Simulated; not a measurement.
# Ga8Eu4, a composed functional: a self-consistent calculation at fixed positions

Program: an electronic-structure code (development build), plane waves with its own PAW datasets. The cell is a slab in vacuum. It was generated, and needn't be a real material.

## Input

Lengths are in Å, energies in eV and positions fractional. Keys for the starting density, mixing and convergence are left out.

```yaml
crystal:
  lattice:
    - [5.771746, 0.0, 0.0]
    - [-2.716295, 8.401196, 0.0]
    - [0.0, 0.0, 13.450052]
  atoms:
    - { symbol: Ga, position: [0.934134, 0.076422, 0.073845] }
    - { symbol: Ga, position: [0.077905, 0.678822, 0.281541] }
    - { symbol: Ga, position: [0.377504, 0.303211, 0.152904] }
    - { symbol: Ga, position: [0.514026, 0.924443, 0.356341] }
    - { symbol: Ga, position: [0.184475, 0.535247, 0.128169] }
    - { symbol: Ga, position: [0.305277, 0.145851, 0.329303] }
    - { symbol: Ga, position: [0.726475, 0.309533, 0.050748] }
    - { symbol: Ga, position: [0.871339, 0.914925, 0.252873] }
    - { symbol: Eu, position: [0.750677, 0.660771, 0.064551] }
    - { symbol: Eu, position: [0.875158, 0.269557, 0.269592] }
    - { symbol: Eu, position: [0.390297, 0.955946, 0.138223] }
    - { symbol: Eu, position: [0.512053, 0.552228, 0.329986] }
kpoints:
  mp_grid: { grid: [4, 2, 1], shift: [0.0, 0.0, 0.0] }
magnetization:
  spin_polarized: false
scf:
  occupations: { method: fermi_dirac }
  lower_state_search: "off"
hamiltonian:
  pseudopotentials: { kind: paw }
  xc: { exchange: rpw86, correlation: lyp }
basis:
  ecutwfc: 420
```

## Result

- Free energy: -65772.6584 eV per cell, -5481.0549 eV per atom (its zero depends on the PAW datasets)
- Energy extrapolated to zero smearing: -65771.9131 eV per cell
- Valence electrons: 172
- k-points at the start of the run: 6
- Spin: not polarised

Electrons near each atom are the smooth valence density's integral over a sphere (radii in Å: Ga 1.40, Eu 1.40). The spheres may overlap, only waves up to 11 Å⁻¹ are summed, and the values aren't ionic charges.

| Atom | Electrons |
|---|---|
| Ga 1 | 11.93 |
| Ga 2 | 12.02 |
| Ga 3 | 12.14 |
| Ga 4 | 11.97 |
| Ga 5 | 12.05 |
| Ga 6 | 11.97 |
| Ga 7 | 11.99 |
| Ga 8 | 12.06 |
| Eu 9 | 14.71 |
| Eu 10 | 14.79 |
| Eu 11 | 14.79 |
| Eu 12 | 14.72 |

Long-wave Fourier components of the smooth valence density, as its integral over the cell times exp(-iG·r), in electrons:

| h k l | d, Å | Re | Im |
|---|---|---|---|
| 0 0 1 | 13.450 | 38.5 | -125 |
| 0 1 0 | 8.401 | 4.35 | -6.04 |
| 0 1 1 | 7.125 | -8.46 | -13.2 |
| 0 1 -1 | 7.125 | -2.48 | -2.41 |
| 0 0 2 | 6.725 | -34.7 | -22.4 |
| 1 0 0 | 5.492 | -6.52 | 6.22 |
| 1 -1 0 | 5.424 | 0.33 | -0.86 |
| 0 1 2 | 5.250 | -13.4 | 2.60 |
| 0 1 -2 | 5.250 | 2.62 | -5.89 |
| 1 0 1 | 5.084 | 6.57 | 17.6 |
| 1 0 -1 | 5.084 | 16.3 | 9.40 |
| 1 -1 1 | 5.030 | 1.89 | -3.92 |
| 1 -1 -1 | 5.030 | -1.31 | -5.22 |
| 0 0 3 | 4.483 | 27.4 | -19.0 |

This state isn't known to be the ground state.
